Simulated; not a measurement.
# Cl4Ir, r2SCAN50: a self-consistent calculation at fixed positions

Program: an electronic-structure code (development build), plane waves with its own PAW datasets. The cell is a known structure type with other elements put in, then strained and with its atoms displaced. It was generated, and needn't be a real material.

## Input

Lengths are in Å, energies in eV and positions fractional. Keys for the starting density, mixing and convergence are left out.

```yaml
crystal:
  lattice:
    - [3.946253, 4.147013, -0.025717]
    - [4.008659, -4.206443, 0.046891]
    - [-0.009506, 0.031045, -3.577509]
  atoms:
    - { symbol: Cl, position: [0.189952, 0.799492, 0.482313] }
    - { symbol: Cl, position: [0.804742, 0.178629, 0.475182] }
    - { symbol: Ir, position: [0.015781, 0.031416, 0.015329] }
    - { symbol: Cl, position: [0.270917, 0.29462, 0.976335] }
    - { symbol: Cl, position: [0.708081, 0.728112, 0.992942] }
kpoints:
  mp_grid: { grid: [2, 2, 3], shift: [0, 0, 0] }
magnetization:
  spin_polarized: false
scf:
  occupations: { method: fermi_dirac, width: 0.0724 }
hamiltonian:
  pseudopotentials: { kind: paw }
  xc: r2scan50
basis:
  ecutwfc: 500
```

## Result

The hybrid ran on the mesh above. Its free energy and density were then corrected to a 3×3×5 mesh, by adding the change that an r2SCAN run showed between the two meshes.

- Free energy: -16274.9171 eV per cell, -3254.9834 eV per atom (its zero depends on the PAW datasets)
- Valence electrons: 45
- k-points at the start of the run: 8
- Spin: not polarised

Electrons near each atom are the smooth valence density's integral over a sphere (radii in Å: Cl 1.28, Ir 1.40). The spheres may overlap, only waves up to 11 Å⁻¹ are summed, and the values aren't ionic charges.

| Atom | Electrons |
|---|---|
| Cl 1 | 6.19 |
| Cl 2 | 6.32 |
| Ir 3 | 16.14 |
| Cl 4 | 6.42 |
| Cl 5 | 6.15 |

Long-wave Fourier components of the smooth valence density, as its integral over the cell times exp(-iG·r), in electrons:

| h k l | d, Å | Re | Im |
|---|---|---|---|
| 0 1 0 | 5.803 | 15.9 | -2.21 |
| 1 0 0 | 5.718 | 16.0 | -1.41 |
| 1 -1 0 | 4.176 | 14.9 | 2.90 |
| 1 1 0 | 3.977 | 11.9 | -2.81 |
| 0 0 1 | 3.577 | 11.3 | -1.46 |
| 0 1 -1 | 3.067 | 5.71 | -0.54 |
| 1 0 1 | 3.044 | 6.45 | -2.45 |
| 0 1 1 | 3.024 | 5.69 | -3.48 |
| 1 0 -1 | 3.021 | 5.60 | 0.34 |
| 0 2 0 | 2.902 | -1.86 | -3.42 |
| 2 0 0 | 2.859 | -1.44 | -2.77 |
| 1 -1 1 | 2.740 | 19.2 | 1.79 |
| 1 -1 -1 | 2.694 | 18.5 | 1.18 |
| 1 1 -1 | 2.666 | -2.38 | -0.88 |

This state isn't known to be the ground state.
